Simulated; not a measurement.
# Bi2B2O8, r2SCAN: a self-consistent calculation at fixed positions

Program: an electronic-structure code (development build), plane waves with its own PAW datasets. The cell is a known structure type with other elements put in, then strained and with its atoms displaced. It was generated, and needn't be a real material.

## Input

Lengths are in Å, energies in eV and positions fractional. Keys for the starting density, mixing and convergence are left out.

```yaml
crystal:
  lattice:
    - [-0.004694, 4.438272, -0.000905]
    - [4.941805, -0.005245, -0.006528]
    - [-1.43358, 2.221738, -5.271504]
  atoms:
    - { symbol: Bi, position: [0.734173, 0.748901, 0.515186] }
    - { symbol: Bi, position: [0.251271, 0.238541, 0.500121] }
    - { symbol: B, position: [0.016451, 0.002856, 0.984711] }
    - { symbol: B, position: [0.481503, 0.510811, 0.001351] }
    - { symbol: O, position: [0.973802, 0.958595, 0.694844] }
    - { symbol: O, position: [0.181411, 0.548952, 0.307405] }
    - { symbol: O, position: [0.003188, 0.047401, 0.304259] }
    - { symbol: O, position: [0.813748, 0.474757, 0.696014] }
    - { symbol: O, position: [0.358561, 0.15672, 0.873887] }
    - { symbol: O, position: [0.732185, 0.321117, 0.123188] }
    - { symbol: O, position: [0.653967, 0.82453, 0.112898] }
    - { symbol: O, position: [0.257603, 0.672564, 0.878329] }
kpoints:
  mp_grid: { grid: [5, 4, 4], shift: [0.5, 0.5, 0.5] }
magnetization:
  spin_polarized: false
scf:
  occupations: { method: cold, width: 0.1646 }
  lower_state_search: "off"
hamiltonian:
  pseudopotentials: { kind: paw }
  xc: r2scan
basis:
  ecutwfc: 500
```

## Result

- Free energy: -29667.9804 eV per cell, -2472.3317 eV per atom (its zero depends on the PAW datasets)
- Energy extrapolated to zero smearing: -29667.9815 eV per cell
- Valence electrons: 84
- k-points at the start of the run: 40
- Spin: not polarised

Electrons near each atom are the smooth valence density's integral over a sphere (radii in Å: Bi 1.40, B 1.15, O 0.95). The spheres may overlap, only waves up to 11 Å⁻¹ are summed, and the values aren't ionic charges.

| Atom | Electrons |
|---|---|
| Bi 1 | 13.26 |
| Bi 2 | 13.08 |
| B 3 | 2.91 |
| B 4 | 2.72 |
| O 5 | 5.90 |
| O 6 | 5.79 |
| O 7 | 5.78 |
| O 8 | 5.83 |
| O 9 | 5.62 |
| O 10 | 5.52 |
| O 11 | 5.53 |
| O 12 | 5.62 |

Long-wave Fourier components of the smooth valence density, as its integral over the cell times exp(-iG·r), in electrons:

| h k l | d, Å | Re | Im |
|---|---|---|---|
| 0 0 1 | 5.273 | -10.6 | 1.62 |
| 0 1 0 | 4.771 | 1.18 | 0.92 |
| 0 1 -1 | 4.111 | 1.60 | -0.10 |
| 1 0 1 | 4.091 | -6.85 | -0.41 |
| 1 0 0 | 4.090 | 6.38 | 0.57 |
| 1 -1 1 | 3.277 | -7.56 | 0.95 |
| 1 1 0 | 3.270 | -7.99 | -0.68 |
| 0 1 1 | 3.152 | -1.53 | 0.61 |
| 1 -1 0 | 2.963 | 16.5 | 0.07 |
| 1 1 1 | 2.959 | 16.6 | -0.61 |
| 1 0 2 | 2.756 | 11.5 | -0.09 |
| 1 0 -1 | 2.755 | -8.99 | 0.24 |
| 0 0 2 | 2.636 | 3.14 | -0.94 |
| 1 -1 2 | 2.633 | 10.7 | -1.83 |

This state isn't known to be the ground state.
